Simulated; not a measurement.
# Au2Sb4La2, HSE06: a self-consistent calculation at fixed positions

Program: an electronic-structure code (development build), plane waves with its own PAW datasets. The cell is strained, with displaced atoms. It was generated, and needn't be a real material.

## Input

Lengths are in Å, energies in eV and positions fractional. Keys for the starting density, mixing and convergence are left out.

```yaml
crystal:
  lattice:
    - [4.526343, -0.144427, 0.035157]
    - [-0.144427, 4.270351, 0.074012]
    - [0.082677, 0.174051, 10.578387]
  atoms:
    - { symbol: Au, position: [0.783833, 0.258022, 0.022041] }
    - { symbol: Au, position: [0.305072, 0.743775, 0.002269] }
    - { symbol: Sb, position: [0.220455, 0.206361, 0.176173] }
    - { symbol: Sb, position: [0.712299, 0.727279, 0.843499] }
    - { symbol: La, position: [0.242384, 0.197795, 0.759228] }
    - { symbol: La, position: [0.680389, 0.777887, 0.236052] }
    - { symbol: Sb, position: [0.715718, 0.205721, 0.521151] }
    - { symbol: Sb, position: [0.240343, 0.729384, 0.531762] }
kpoints:
  mp_grid: { grid: [3, 3, 1], shift: [0, 0, 0] }
magnetization:
  spin_polarized: false
scf:
  occupations: { method: fermi_dirac }
hamiltonian:
  pseudopotentials: { kind: paw }
  xc: hse06
basis:
  ecutwfc: 420
```

## Result

The hybrid ran on the mesh above. Its free energy and density were then corrected to a 4×4×2 mesh, by adding the change that a PBE run showed between the two meshes.

- Free energy: -64773.8291 eV per cell, -8096.7286 eV per atom (its zero depends on the PAW datasets)
- Valence electrons: 120
- k-points at the start of the run: 5
- Spin: not polarised

Electrons near each atom are the smooth valence density's integral over a sphere (radii in Å: Au 1.40, Sb 1.40, La 1.40). The spheres may overlap, only waves up to 11 Å⁻¹ are summed, and the values aren't ionic charges.

| Atom | Electrons |
|---|---|
| Au 1 | 18.01 |
| Au 2 | 18.07 |
| Sb 3 | 13.37 |
| Sb 4 | 13.36 |
| La 5 | 8.24 |
| La 6 | 8.24 |
| Sb 7 | 13.07 |
| Sb 8 | 13.11 |

Long-wave Fourier components of the smooth valence density, as its integral over the cell times exp(-iG·r), in electrons:

| h k l | d, Å | Re | Im |
|---|---|---|---|
| 0 0 1 | 10.573 | 23.9 | 1.09 |
| 0 0 2 | 5.286 | 27.6 | -11.8 |
| 1 0 0 | 4.518 | -6.84 | -0.49 |
| 0 1 0 | 4.262 | 4.96 | 0.86 |
| 1 0 1 | 4.181 | -5.51 | 0.17 |
| 1 0 -1 | 4.129 | 3.63 | 3.46 |
| 0 1 1 | 4.001 | -11.7 | -1.40 |
| 0 1 -1 | 3.906 | 7.43 | 4.26 |
| 0 0 3 | 3.524 | -14.0 | 7.09 |
| 1 0 2 | 3.464 | -15.1 | -0.59 |
| 1 0 -2 | 3.406 | 11.7 | 6.23 |
| 0 1 2 | 3.375 | -20.0 | -1.26 |
| 0 1 -2 | 3.263 | 13.5 | 5.37 |
| 1 -1 0 | 3.208 | -16.0 | 9.31 |

This state isn't known to be the ground state.
